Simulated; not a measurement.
# NiCoO2, PBE +U: a self-consistent calculation at fixed positions

Program: an electronic-structure code (development build), plane waves with its own PAW datasets. The cell is a known structure type with other elements put in, at an estimated volume. It was generated, and needn't be a real material.

## Input

Lengths are in Å, energies in eV and positions fractional. Keys for the starting density, mixing and convergence are left out.

```yaml
crystal:
  lattice:
    - [1.365479, 2.365078, 0.0]
    - [-1.365479, 2.365078, 0.0]
    - [0.0, -1.576718, 5.721095]
  atoms:
    - { symbol: Ni, position: [0.0, 0.0, 0.0], spin: 2.0 }
    - { symbol: Co, position: [0.5, 0.5, 0.5], spin: 3.0 }
    - { symbol: O, position: [0.11215, 0.11215, 0.33645] }
    - { symbol: O, position: [0.88785, 0.88785, 0.66355] }
kpoints:
  mp_grid: { grid: [8, 8, 3], shift: [0.5, 0.5, 0.5] }
magnetization:
  spin_polarized: true
scf:
  occupations: { method: gaussian, width: 0.0963 }
hamiltonian:
  pseudopotentials: { kind: paw }
  xc: pbe
  hubbard:
    projectors: all-electron-ortho-atomic
    sites:
      - { species: Co, l: d, u: 5.81, j: 0.49 }
      - { species: Ni, l: d, u: 3.0, j: 0.94 }
basis:
  ecutwfc: 420
```

## Result

- Free energy: -12095.2163 eV per cell, -3023.8041 eV per atom (its zero depends on the PAW datasets)
- Energy extrapolated to zero smearing: -12095.2138 eV per cell
- Valence electrons: 47
- k-points at the start of the run: 56
- Spin: collinear
- Total spin moment of the cell: about 1.0 μB

Electrons near each atom are the smooth valence density's integral over a sphere (radii in Å: Ni 1.38, Co 1.39, O 0.95). The spheres may overlap, only waves up to 11 Å⁻¹ are summed, and the values aren't ionic charges. The spin moments are the program's own, from other spheres that don't overlap.

| Atom | Electrons | Spin moment, μB |
|---|---|---|
| Ni 1 | 17.69 | 1.03 |
| Co 2 | 18.94 | 0.00 |
| O 3 | 5.83 | 0.00 |
| O 4 | 5.83 | 0.00 |

Long-wave Fourier components of the smooth valence density, as its integral over the cell times exp(-iG·r), in electrons:

| h k l | d, Å | Re | Im |
|---|---|---|---|
| 0 0 1 | 5.721 | -4.67 | 0.00 |
| 0 0 2 | 2.861 | 21.4 | 0.00 |
| 1 1 -1 | 2.343 | 6.49 | 0.00 |
| 0 1 0 | 2.343 | 6.49 | 0.00 |
| 1 0 0 | 2.343 | 6.49 | 0.00 |
| 1 1 0 | 2.280 | 23.3 | 0.00 |
| 0 1 -1 | 2.280 | 23.3 | 0.00 |
| 1 0 -1 | 2.280 | 23.3 | 0.00 |
| 1 1 -2 | 2.071 | 14.7 | 0.00 |
| 0 1 1 | 2.071 | 14.6 | 0.00 |
| 1 0 1 | 2.071 | 14.6 | 0.00 |
| 1 1 1 | 1.948 | -4.46 | 0.00 |
| 0 1 -2 | 1.948 | -4.46 | 0.00 |
| 1 0 -2 | 1.948 | -4.46 | 0.00 |

This state isn't known to be the ground state.
